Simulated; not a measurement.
# YbP2O8K3, r2SCAN: a self-consistent calculation at fixed positions

Program: an electronic-structure code (development build), plane waves with its own PAW datasets. The cell is a known structure type with other elements put in, at an estimated volume. It was generated, and needn't be a real material.

## Input

Lengths are in Å, energies in eV and positions fractional. Keys for the starting density, mixing and convergence are left out.

```yaml
crystal:
  lattice:
    - [5.97546, 0.0, 0.0]
    - [-2.98773, 5.174902, 0.0]
    - [0.0, 0.0, 7.737952]
  atoms:
    - { symbol: Yb, position: [0.0, 0.0, 0.5] }
    - { symbol: P, position: [0.6667, 0.3333, 0.7474] }
    - { symbol: P, position: [0.3333, 0.6667, 0.2526] }
    - { symbol: O, position: [0.6667, 0.3333, 0.9595] }
    - { symbol: O, position: [0.3333, 0.6667, 0.0405] }
    - { symbol: K, position: [0.6667, 0.3333, 0.2961] }
    - { symbol: K, position: [0.3333, 0.6667, 0.7039] }
    - { symbol: K, position: [0.0, 0.0, 0.0] }
    - { symbol: O, position: [0.3499, 0.175, 0.6693] }
    - { symbol: O, position: [0.825, 0.1749, 0.6693] }
    - { symbol: O, position: [0.8251, 0.6501, 0.6693] }
    - { symbol: O, position: [0.175, 0.3499, 0.3307] }
    - { symbol: O, position: [0.1749, 0.825, 0.3307] }
    - { symbol: O, position: [0.6501, 0.8251, 0.3307] }
kpoints:
  mp_grid: { grid: [4, 4, 3], shift: [0.0, 0.0, 0.5] }
magnetization:
  spin_polarized: false
scf:
  occupations: { method: fermi_dirac }
  lower_state_search: standard
hamiltonian:
  pseudopotentials: { kind: paw }
  xc: r2scan
basis:
  ecutwfc: 500
```

## Result

- Free energy: -24512.6456 eV per cell, -1750.9033 eV per atom (its zero depends on the PAW datasets)
- Energy extrapolated to zero smearing: -24512.5052 eV per cell
- Valence electrons: 109
- k-points at the start of the run: 17
- Spin: not polarised

Electrons near each atom are the smooth valence density's integral over a sphere (radii in Å: Yb 1.40, P 1.39, O 0.95, K 1.40). The spheres may overlap, only waves up to 11 Å⁻¹ are summed, and the values aren't ionic charges.

| Atom | Electrons |
|---|---|
| Yb 1 | 22.05 |
| P 2 | 6.67 |
| P 3 | 6.67 |
| O 4 | 5.71 |
| O 5 | 5.71 |
| K 6 | 7.83 |
| K 7 | 7.83 |
| K 8 | 7.79 |
| O 9 | 5.71 |
| O 10 | 5.71 |
| O 11 | 5.71 |
| O 12 | 5.71 |
| O 13 | 5.71 |
| O 14 | 5.71 |

Long-wave Fourier components of the smooth valence density, as its integral over the cell times exp(-iG·r), in electrons:

| h k l | d, Å | Re | Im |
|---|---|---|---|
| 0 0 1 | 7.738 | -24.5 | 0.00 |
| 1 0 0 | 5.175 | 15.2 | 0.00 |
| 0 1 0 | 5.175 | 15.2 | 0.00 |
| 1 -1 0 | 5.175 | 15.1 | 0.00 |
| 1 0 1 | 4.302 | -22.9 | 0.00 |
| 1 0 -1 | 4.302 | -12.5 | 0.00 |
| 0 1 1 | 4.302 | -12.5 | 0.00 |
| 0 1 -1 | 4.302 | -22.9 | 0.00 |
| 1 -1 1 | 4.302 | -12.5 | 0.00 |
| 1 -1 -1 | 4.302 | -22.9 | 0.00 |
| 0 0 2 | 3.869 | 2.62 | 0.00 |
| 0 1 2 | 3.099 | 23.2 | 0.00 |
| 0 1 -2 | 3.099 | 20.8 | 0.00 |
| 1 0 2 | 3.099 | 20.8 | 0.00 |

This state isn't known to be the ground state.
